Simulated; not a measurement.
# Zn4As2F10, r2SCAN: a self-consistent calculation at fixed positions

Program: an electronic-structure code (development build), plane waves with its own PAW datasets. The cell is a known structure type with other elements put in, at an estimated volume. It was generated, and needn't be a real material.

## Input

Lengths are in Å, energies in eV and positions fractional. Keys for the starting density, mixing and convergence are left out.

```yaml
crystal:
  lattice:
    - [6.119279, 0.0, 0.0]
    - [1.608499, 6.857885, 0.0]
    - [-0.237907, -1.489367, 5.733177]
  atoms:
    - { symbol: Zn, position: [0.7499, 0.5008, 0.3925] }
    - { symbol: Zn, position: [0.2501, 0.4992, 0.6075] }
    - { symbol: Zn, position: [0.2647, 0.1869, 0.0214] }
    - { symbol: Zn, position: [0.7353, 0.8131, 0.9786] }
    - { symbol: As, position: [0.7518, 0.276, 0.8316] }
    - { symbol: As, position: [0.2482, 0.724, 0.1684] }
    - { symbol: F, position: [0.032, 0.14, 0.764] }
    - { symbol: F, position: [0.968, 0.86, 0.236] }
    - { symbol: F, position: [0.612, 0.125, 0.942] }
    - { symbol: F, position: [0.388, 0.875, 0.058] }
    - { symbol: F, position: [0.614, 0.333, 0.581] }
    - { symbol: F, position: [0.386, 0.667, 0.419] }
    - { symbol: F, position: [0.253, 0.498, 0.956] }
    - { symbol: F, position: [0.747, 0.502, 0.044] }
    - { symbol: F, position: [0.112, 0.302, 0.353] }
    - { symbol: F, position: [0.888, 0.698, 0.647] }
kpoints:
  mp_grid: { grid: [3, 3, 3], shift: [0.5, 0.0, 0.5] }
magnetization:
  spin_polarized: false
scf:
  occupations: { method: cold, width: 0.0162 }
  lower_state_search: "off"
hamiltonian:
  pseudopotentials: { kind: paw }
  xc: r2scan
total_charge: -1
basis:
  ecutwfc: 500
```

## Result

- Free energy: -31110.6591 eV per cell, -1944.4162 eV per atom (its zero depends on the PAW datasets)
- Energy extrapolated to zero smearing: -31110.6589 eV per cell
- Valence electrons: 149
- k-points at the start of the run: 14
- Spin: not polarised

Electrons near each atom are the smooth valence density's integral over a sphere (radii in Å: Zn 1.40, As 1.40, F 0.96). The spheres may overlap, only waves up to 11 Å⁻¹ are summed, and the values aren't ionic charges.

| Atom | Electrons |
|---|---|
| Zn 1 | 11.22 |
| Zn 2 | 11.22 |
| Zn 3 | 11.24 |
| Zn 4 | 11.24 |
| As 5 | 15.90 |
| As 6 | 15.90 |
| F 7 | 6.81 |
| F 8 | 6.81 |
| F 9 | 6.83 |
| F 10 | 6.83 |
| F 11 | 6.83 |
| F 12 | 6.83 |
| F 13 | 6.84 |
| F 14 | 6.84 |
| F 15 | 6.72 |
| F 16 | 6.72 |

Long-wave Fourier components of the smooth valence density, as its integral over the cell times exp(-iG·r), in electrons:

| h k l | d, Å | Re | Im |
|---|---|---|---|
| 0 1 0 | 6.638 | -24.0 | 0.00 |
| 1 0 0 | 5.957 | 1.20 | 0.00 |
| 0 0 1 | 5.733 | 23.6 | 0.00 |
| 1 1 0 | 5.034 | 10.9 | 0.00 |
| 0 1 -1 | 5.006 | -0.76 | 0.00 |
| 1 0 1 | 4.170 | -25.3 | 0.00 |
| 1 1 -1 | 4.160 | 2.17 | 0.00 |
| 1 0 -1 | 4.092 | 10.8 | 0.00 |
| 1 -1 0 | 4.006 | -5.64 | 0.00 |
| 0 1 1 | 3.883 | 50.1 | 0.00 |
| 1 -1 1 | 3.571 | -10.6 | 0.00 |
| 1 1 1 | 3.492 | -23.1 | 0.00 |
| 0 2 0 | 3.319 | -20.4 | 0.00 |
| 0 2 -1 | 3.248 | -22.6 | 0.00 |

This state isn't known to be the ground state.
